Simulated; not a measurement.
# Ba4S12, PBE: a self-consistent calculation at fixed positions

Program: an electronic-structure code (development build), plane waves with its own PAW datasets. The cell is strained, with displaced atoms. It was generated, and needn't be a real material.

## Input

Lengths are in Å, energies in eV and positions fractional. Keys for the starting density, mixing and convergence are left out.

```yaml
crystal:
  lattice:
    - [8.317437, -0.162364, 0.042822]
    - [-0.188124, 9.683799, -0.218899]
    - [0.024808, -0.10945, 4.761762]
  atoms:
    - { symbol: Ba, position: [0.980842, 0.006865, 0.941186] }
    - { symbol: Ba, position: [0.489068, 0.493612, 0.961133] }
    - { symbol: Ba, position: [0.977898, 0.491766, 0.955462] }
    - { symbol: Ba, position: [0.499084, 0.997873, 0.008326] }
    - { symbol: S, position: [0.235953, 0.213465, 0.949539] }
    - { symbol: S, position: [0.724906, 0.768563, 0.083191] }
    - { symbol: S, position: [0.724745, 0.253685, 0.993683] }
    - { symbol: S, position: [0.260251, 0.749856, 0.05654] }
    - { symbol: S, position: [0.245243, 0.518234, 0.49978] }
    - { symbol: S, position: [0.708484, 0.493866, 0.488795] }
    - { symbol: S, position: [0.707678, 0.985145, 0.455365] }
    - { symbol: S, position: [0.258471, 0.984216, 0.505874] }
    - { symbol: S, position: [0.143122, 0.274778, 0.406401] }
    - { symbol: S, position: [0.885443, 0.683933, 0.375845] }
    - { symbol: S, position: [0.642309, 0.201329, 0.642837] }
    - { symbol: S, position: [0.367756, 0.826283, 0.528607] }
kpoints:
  mp_grid: { grid: [2, 2, 4], shift: [0.5, 0.5, 0.5] }
magnetization:
  spin_polarized: false
scf:
  occupations: { method: fermi_dirac }
  lower_state_search: "off"
hamiltonian:
  pseudopotentials: { kind: paw }
  xc: pbe
basis:
  ecutwfc: 420
```

## Result

- Free energy: -34633.5594 eV per cell, -2164.5975 eV per atom (its zero depends on the PAW datasets)
- Energy extrapolated to zero smearing: -34633.5212 eV per cell
- Valence electrons: 112
- k-points at the start of the run: 8
- Spin: not polarised

Electrons near each atom are the smooth valence density's integral over a sphere (radii in Å: Ba 1.40, S 1.32). The spheres may overlap, only waves up to 11 Å⁻¹ are summed, and the values aren't ionic charges.

| Atom | Electrons |
|---|---|
| Ba 1 | 7.39 |
| Ba 2 | 7.41 |
| Ba 3 | 7.42 |
| Ba 4 | 7.54 |
| S 5 | 5.25 |
| S 6 | 5.35 |
| S 7 | 5.77 |
| S 8 | 5.17 |
| S 9 | 5.16 |
| S 10 | 5.26 |
| S 11 | 5.32 |
| S 12 | 5.82 |
| S 13 | 5.11 |
| S 14 | 5.29 |
| S 15 | 5.74 |
| S 16 | 5.69 |

Long-wave Fourier components of the smooth valence density, as its integral over the cell times exp(-iG·r), in electrons:

| h k l | d, Å | Re | Im |
|---|---|---|---|
| 0 1 0 | 9.671 | 2.87 | -0.27 |
| 1 0 0 | 8.312 | -4.33 | 0.60 |
| 1 -1 0 | 6.428 | -6.19 | -0.60 |
| 1 1 0 | 6.187 | -3.79 | -2.53 |
| 0 2 0 | 4.835 | 12.4 | 0.20 |
| 0 0 1 | 4.758 | 9.68 | 0.30 |
| 0 1 -1 | 4.348 | -7.32 | -3.54 |
| 1 -2 0 | 4.252 | -4.85 | 4.30 |
| 0 1 1 | 4.195 | 8.11 | -1.60 |
| 2 0 0 | 4.156 | -10.2 | -2.66 |
| 1 0 1 | 4.146 | 1.54 | 0.18 |
| 1 0 -1 | 4.113 | -0.51 | 5.12 |
| 1 2 0 | 4.111 | 0.79 | -2.20 |
| 1 -1 1 | 3.894 | 4.09 | -2.06 |

This state isn't known to be the ground state.
